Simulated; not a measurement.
# K2Mn2P2F2, PBEsol: a self-consistent calculation at fixed positions

Program: an electronic-structure code (development build), plane waves with its own PAW datasets. The cell is a known structure type with other elements put in, then strained and with its atoms displaced. It was generated, and needn't be a real material.

## Input

Lengths are in Å, energies in eV and positions fractional. Keys for the starting density, mixing and convergence are left out.

```yaml
crystal:
  lattice:
    - [4.047502, 0.082949, -0.152673]
    - [0.082949, 4.125177, 0.110077]
    - [-0.339153, 0.244528, 9.33096]
  atoms:
    - { symbol: K, position: [0.509352, 0.020006, 0.164086] }
    - { symbol: K, position: [0.025922, 0.535734, 0.841647] }
    - { symbol: Mn, position: [0.997211, 0.999392, 0.511619], spin: 4.5, spin_axis: [1.0, 0.0, 0.0] }
    - { symbol: Mn, position: [0.496803, 0.525457, 0.516689], spin: 4.5, spin_axis: [-0.5, 0.86602, 0.0] }
    - { symbol: P, position: [0.01455, 0.483997, 0.330763] }
    - { symbol: P, position: [0.514757, 0.976295, 0.678279] }
    - { symbol: F, position: [0.960768, 0.987054, 0.007841] }
    - { symbol: F, position: [0.476693, 0.49724, 0.981199] }
kpoints:
  mp_grid: { grid: [5, 5, 2], shift: [0.5, 0.5, 0.0] }
magnetization:
  noncollinear: true
  spin_orbit: false
scf:
  occupations: { method: fermi_dirac }
hamiltonian:
  pseudopotentials: { kind: paw }
  xc: pbesol
basis:
  ecutwfc: 420
```

## Result

- Free energy: -13851.3207 eV per cell, -1731.4151 eV per atom (its zero depends on the PAW datasets)
- Energy extrapolated to zero smearing: -13851.2418 eV per cell
- Valence electrons: 72
- k-points at the start of the run: 26
- Spin: spinor wavefunctions
- Total spin moment of the cell: about (1.7, 3.0, 0.0) μB

Electrons near each atom are the smooth valence density's integral over a sphere (radii in Å: K 1.40, Mn 1.40, P 1.39, F 0.96). The spheres may overlap, only waves up to 11 Å⁻¹ are summed, and the values aren't ionic charges. The spin moments are the program's own, under a smooth weight round each atom that overlaps its neighbours', so an atom can show some of a neighbour's spin and they needn't add up to the total.

| Atom | Electrons | Spin moment (x, y, z), μB |
|---|---|---|
| K 1 | 7.91 | 0.00, 0.00, 0.00 |
| K 2 | 8.02 | 0.00, 0.00, 0.00 |
| Mn 3 | 14.13 | 3.21, 0.34, 0.00 |
| Mn 4 | 14.14 | -1.31, 2.96, 0.00 |
| P 5 | 4.20 | -0.10, -0.17, 0.00 |
| P 6 | 4.33 | -0.07, -0.12, 0.00 |
| F 7 | 6.61 | -0.06, -0.10, 0.00 |
| F 8 | 6.63 | -0.06, -0.09, 0.00 |

Long-wave Fourier components of the smooth valence density, as its integral over the cell times exp(-iG·r), in electrons:

| h k l | d, Å | Re | Im |
|---|---|---|---|
| 0 0 1 | 9.301 | -9.90 | 2.98 |
| 0 0 2 | 4.651 | 27.9 | -3.12 |
| 0 1 0 | 4.118 | 0.22 | 3.14 |
| 1 0 0 | 4.037 | -0.18 | -0.07 |
| 0 1 1 | 3.845 | -2.73 | -8.22 |
| 1 0 -1 | 3.809 | -0.98 | -3.97 |
| 0 1 -1 | 3.691 | 2.31 | 5.79 |
| 1 0 1 | 3.605 | 0.80 | 4.65 |
| 0 1 2 | 3.171 | -0.96 | -12.1 |
| 1 0 -2 | 3.169 | -1.00 | -10.8 |
| 0 0 3 | 3.100 | -16.1 | 6.92 |
| 0 1 -2 | 3.002 | 0.60 | 14.8 |
| 1 1 0 | 2.947 | 18.0 | 4.11 |
| 1 0 2 | 2.940 | 2.17 | 11.1 |

This state isn't known to be the ground state.
